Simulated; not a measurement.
# SeGe, r2SCAN: a self-consistent calculation at fixed positions

Program: an electronic-structure code (development build), plane waves with its own PAW datasets. The cell is a known structure type with other elements put in, then strained and with its atoms displaced. It was generated, and needn't be a real material.

## Input

Lengths are in Å, energies in eV and positions fractional. Keys for the starting density, mixing and convergence are left out.

```yaml
crystal:
  lattice:
    - [-0.053678, 2.710352, 2.723899]
    - [2.575841, -0.035099, 2.705319]
    - [2.536989, 2.65292, 0.003753]
  atoms:
    - { symbol: Se, position: [0.506748, 0.431565, 0.571481] }
    - { symbol: Ge, position: [0.042986, 0.925986, 0.04327] }
kpoints:
  mp_grid: { grid: [6, 6, 6], shift: [0.0, 0.5, 0.5] }
magnetization:
  spin_polarized: false
scf:
  occupations: { method: fermi_dirac }
  lower_state_search: "off"
hamiltonian:
  pseudopotentials: { kind: paw }
  xc: r2scan
basis:
  ecutwfc: 500
```

## Result

- Free energy: -9780.9973 eV per cell, -4890.4986 eV per atom (its zero depends on the PAW datasets)
- Energy extrapolated to zero smearing: -9780.9956 eV per cell
- Valence electrons: 30
- k-points at the start of the run: 108
- Spin: not polarised

Electrons near each atom are the smooth valence density's integral over a sphere (radii in Å: Se 1.40, Ge 1.40). The spheres may overlap, only waves up to 11 Å⁻¹ are summed, and the values aren't ionic charges.

| Atom | Electrons |
|---|---|
| Se 1 | 15.25 |
| Ge 2 | 12.90 |

Long-wave Fourier components of the smooth valence density, as the integral over the cell of the density times exp(-iG·r), in electrons:

| h k l | d, Å | Re | Im |
|---|---|---|---|
| 1 0 0 | 3.126 | -1.68 | -2.13 |
| 0 1 0 | 3.097 | -1.35 | -0.25 |
| 1 1 1 | 3.041 | -1.30 | -0.07 |
| 0 0 1 | 3.036 | -0.56 | 2.15 |
| 1 1 0 | 2.713 | 18.3 | 5.63 |
| 1 0 1 | 2.698 | 16.7 | -9.45 |
| 0 1 1 | 2.582 | 18.4 | 1.47 |
| 2 1 1 | 1.921 | 14.1 | -3.16 |
| 0 1 -1 | 1.905 | 9.91 | 10.4 |
| 1 -1 0 | 1.899 | 11.7 | -8.01 |
| 1 0 -1 | 1.875 | 13.6 | 2.90 |
| 1 2 1 | 1.865 | 13.1 | 5.20 |
| 1 1 2 | 1.834 | 12.5 | -5.78 |
| 2 0 1 | 1.642 | -1.15 | -1.31 |

This state isn't known to be the ground state.
